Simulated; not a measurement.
# Lu2P2O8, r2SCAN: a self-consistent calculation at fixed positions

Program: an electronic-structure code (development build), plane waves with its own PAW datasets. The cell matches entry 9013516 of the Crystallography Open Database, at 1.041 times its volume per atom.

## Input

Lengths are in Å, energies in eV and positions fractional. Keys for the starting density, mixing and convergence are left out.

```yaml
crystal:
  lattice:
    - [-3.458113, 3.458113, 3.036698]
    - [3.458113, -3.458113, 3.036698]
    - [3.458113, 3.458113, -3.036698]
  atoms:
    - { symbol: Lu, position: [0.875, 0.125, 0.75] }
    - { symbol: Lu, position: [0.125, 0.875, 0.25] }
    - { symbol: P, position: [0.625, 0.375, 0.25] }
    - { symbol: P, position: [0.375, 0.625, 0.75] }
    - { symbol: O, position: [0.6427, 0.2167, 0.426] }
    - { symbol: O, position: [0.2167, 0.2907, 0.574] }
    - { symbol: O, position: [0.2907, 0.2167, 0.074] }
    - { symbol: O, position: [0.2167, 0.6427, 0.926] }
    - { symbol: O, position: [0.3573, 0.7833, 0.574] }
    - { symbol: O, position: [0.7833, 0.3573, 0.074] }
    - { symbol: O, position: [0.7093, 0.7833, 0.926] }
    - { symbol: O, position: [0.7833, 0.7093, 0.426] }
kpoints:
  mp_grid: { grid: [4, 4, 4], shift: [0.5, 0.5, 0.5] }
magnetization:
  spin_polarized: false
scf:
  occupations: { method: gaussian, width: 0.0852 }
  lower_state_search: "off"
hamiltonian:
  pseudopotentials: { kind: paw }
  xc: r2scan
basis:
  ecutwfc: 500
```

## Result

- Free energy: -35572.5386 eV per cell, -2964.3782 eV per atom (its zero depends on the PAW datasets)
- Energy extrapolated to zero smearing: -35572.5386 eV per cell
- Valence electrons: 108
- k-points at the start of the run: 11
- Spin: not polarised

Electrons near each atom are the smooth valence density's integral over a sphere (radii in Å: Lu 1.40, P 1.39, O 0.95). The spheres may overlap, only waves up to 11 Å⁻¹ are summed, and the values aren't ionic charges.

| Atom | Electrons |
|---|---|
| Lu 1 | 22.79 |
| Lu 2 | 22.79 |
| P 3 | 9.52 |
| P 4 | 9.52 |
| O 5 | 5.94 |
| O 6 | 5.94 |
| O 7 | 5.94 |
| O 8 | 5.94 |
| O 9 | 5.94 |
| O 10 | 5.94 |
| O 11 | 5.94 |
| O 12 | 5.94 |

Long-wave Fourier components of the smooth valence density, as its integral over the cell times exp(-iG·r), in electrons:

| h k l | d, Å | Re | Im |
|---|---|---|---|
| 0 1 0 | 4.564 | 20.0 | 0.00 |
| 0 1 -1 | 4.564 | -20.0 | 0.00 |
| 1 0 0 | 4.564 | 20.0 | 0.00 |
| 1 0 -1 | 4.564 | 20.0 | 0.00 |
| 1 -1 1 | 3.458 | -48.6 | 0.00 |
| 1 -1 -1 | 3.458 | 48.6 | 0.00 |
| 0 1 1 | 2.756 | 11.8 | 0.00 |
| 0 1 -2 | 2.756 | -11.8 | 0.00 |
| 1 0 1 | 2.756 | -11.8 | 0.00 |
| 1 0 -2 | 2.756 | -11.8 | 0.00 |
| 1 -2 0 | 2.756 | -11.8 | 0.00 |
| 1 -2 1 | 2.756 | -11.8 | 0.00 |
| 2 -1 0 | 2.756 | -11.8 | 0.00 |
| 2 -1 -1 | 2.756 | 11.8 | 0.00 |

This state isn't known to be the ground state.
